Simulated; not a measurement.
# N4Te2Ho4, PBE: a self-consistent calculation at fixed positions

Program: an electronic-structure code (development build), plane waves with its own PAW datasets. The cell is disordered. It was generated, and needn't be a real material.

## Input

Lengths are in Å, energies in eV and positions fractional. Keys for the starting density, mixing and convergence are left out.

```yaml
crystal:
  lattice:
    - [5.521689, 0.548838, 0.45045]
    - [-0.730354, 6.589039, 1.505996]
    - [-0.39852, 1.078873, 5.863337]
  atoms:
    - { symbol: "N", position: [0.559513, 0.319506, 0.87793] }
    - { symbol: "N", position: [0.407342, 0.526225, 0.956587] }
    - { symbol: "N", position: [0.297461, 0.804133, 0.846582] }
    - { symbol: "N", position: [0.225817, 0.300236, 0.484829] }
    - { symbol: Te, position: [0.288852, 0.045022, 0.014988] }
    - { symbol: Te, position: [0.87877, 0.215913, 0.707258] }
    - { symbol: Ho, position: [0.555878, 0.594416, 0.327539] }
    - { symbol: Ho, position: [0.976355, 0.372313, 0.099445] }
    - { symbol: Ho, position: [0.548401, 0.033278, 0.453049] }
    - { symbol: Ho, position: [0.047675, 0.740364, 0.52416] }
kpoints:
  mp_grid: { grid: [3, 3, 4], shift: [0.5, 0.0, 0.5] }
magnetization:
  spin_polarized: false
scf:
  occupations: { method: fermi_dirac }
  lower_state_search: "off"
hamiltonian:
  pseudopotentials: { kind: paw }
  xc: pbe
basis:
  ecutwfc: 420
```

## Result

- Free energy: -60759.7836 eV per cell, -6075.9784 eV per atom (its zero depends on the PAW datasets)
- Energy extrapolated to zero smearing: -60758.4736 eV per cell
- Valence electrons: 136
- k-points at the start of the run: 18
- Spin: not polarised

Electrons near each atom are the smooth valence density's integral over a sphere (radii in Å: N 1.02, Te 1.40, Ho 1.40). The spheres may overlap, only waves up to 11 Å⁻¹ are summed, and the values aren't ionic charges.

| Atom | Electrons |
|---|---|
| N 1 | 4.58 |
| N 2 | 4.48 |
| N 3 | 4.57 |
| N 4 | 4.59 |
| Te 5 | 14.20 |
| Te 6 | 14.22 |
| Ho 7 | 18.96 |
| Ho 8 | 18.99 |
| Ho 9 | 19.01 |
| Ho 10 | 18.97 |

Long-wave Fourier components of the smooth valence density, as its integral over the cell times exp(-iG·r), in electrons:

| h k l | d, Å | Re | Im |
|---|---|---|---|
| 0 1 0 | 6.232 | -1.37 | -9.27 |
| 1 0 0 | 5.564 | -1.24 | -4.51 |
| 0 0 1 | 5.475 | -13.5 | -9.77 |
| 0 1 1 | 5.293 | -1.86 | -9.35 |
| 1 -1 0 | 4.163 | -21.8 | -1.10 |
| 1 1 0 | 4.138 | -0.47 | -16.7 |
| 1 0 1 | 3.964 | 9.12 | 1.51 |
| 1 1 1 | 3.883 | -13.0 | -16.1 |
| 1 0 -1 | 3.844 | 5.19 | -27.0 |
| 1 -1 -1 | 3.789 | -1.31 | 14.0 |
| 0 1 -1 | 3.481 | -15.4 | -33.5 |
| 0 2 1 | 3.342 | 8.05 | -1.98 |
| 0 2 0 | 3.116 | -1.45 | -9.37 |
| 0 1 2 | 2.983 | 1.56 | 6.84 |

This state isn't known to be the ground state.
